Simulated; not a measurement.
# BiAgCs2Br6, r2SCAN: a self-consistent calculation at fixed positions

Program: an electronic-structure code (development build), plane waves with its own PAW datasets. The cell is disordered. It was generated, and needn't be a real material.

## Input

Lengths are in Å, energies in eV and positions fractional. Keys for the starting density, mixing and convergence are left out.

```yaml
crystal:
  lattice:
    - [7.650779, 0.451687, 2.49032]
    - [0.706347, 7.879962, -0.654592]
    - [-1.287981, -1.414083, 6.337264]
  atoms:
    - { symbol: Bi, position: [0.037554, 0.665372, 0.795579] }
    - { symbol: Ag, position: [0.732814, 0.436414, 0.717057] }
    - { symbol: Cs, position: [0.253701, 0.768936, 0.30262] }
    - { symbol: Cs, position: [0.66392, 0.961734, 0.696526] }
    - { symbol: Br, position: [0.711407, 0.756381, 0.11776] }
    - { symbol: Br, position: [0.534114, 0.132546, 0.271784] }
    - { symbol: Br, position: [0.994346, 0.398667, 0.050256] }
    - { symbol: Br, position: [0.095778, 0.259921, 0.52468] }
    - { symbol: Br, position: [0.38054, 0.454414, 0.600947] }
    - { symbol: Br, position: [0.653636, 0.468346, 0.284764] }
kpoints:
  mp_grid: { grid: [3, 3, 3], shift: [0.5, 0.5, 0.5] }
magnetization:
  spin_polarized: false
scf:
  occupations: { method: gaussian, width: 0.0154 }
  lower_state_search: "off"
hamiltonian:
  pseudopotentials: { kind: paw }
  xc: r2scan
basis:
  ecutwfc: 500
```

## Result

- Free energy: -48147.9173 eV per cell, -4814.7917 eV per atom (its zero depends on the PAW datasets)
- Energy extrapolated to zero smearing: -48147.9168 eV per cell
- Valence electrons: 94
- k-points at the start of the run: 14
- Spin: not polarised

Electrons near each atom are the smooth valence density's integral over a sphere (radii in Å: Bi 1.40, Ag 1.40, Cs 1.40, Br 1.40). The spheres may overlap, only waves up to 11 Å⁻¹ are summed, and the values aren't ionic charges.

| Atom | Electrons |
|---|---|
| Bi 1 | 12.63 |
| Ag 2 | 17.77 |
| Cs 3 | 6.67 |
| Cs 4 | 6.67 |
| Br 5 | 6.04 |
| Br 6 | 6.04 |
| Br 7 | 5.99 |
| Br 8 | 6.04 |
| Br 9 | 6.04 |
| Br 10 | 6.01 |

Long-wave Fourier components of the smooth valence density, as its integral over the cell times exp(-iG·r), in electrons:

| h k l | d, Å | Re | Im |
|---|---|---|---|
| 1 0 0 | 7.924 | 2.87 | 18.4 |
| 0 1 0 | 7.463 | -27.9 | 2.09 |
| 0 0 1 | 6.233 | -6.89 | 15.7 |
| 1 1 0 | 5.903 | -3.06 | -2.67 |
| 0 1 -1 | 5.794 | 0.22 | 26.7 |
| 1 0 1 | 5.278 | -3.43 | 16.9 |
| 1 -1 0 | 5.059 | -14.3 | -15.2 |
| 1 -1 1 | 4.707 | 4.37 | -6.55 |
| 1 1 -1 | 4.648 | -6.02 | 1.74 |
| 1 0 -1 | 4.592 | 19.8 | -7.10 |
| 0 1 1 | 4.167 | 0.74 | -6.63 |
| 1 1 1 | 3.998 | -10.9 | 2.77 |
| 2 0 0 | 3.962 | -7.62 | -18.7 |
| 0 2 -1 | 3.786 | 0.64 | -16.8 |

This state isn't known to be the ground state.
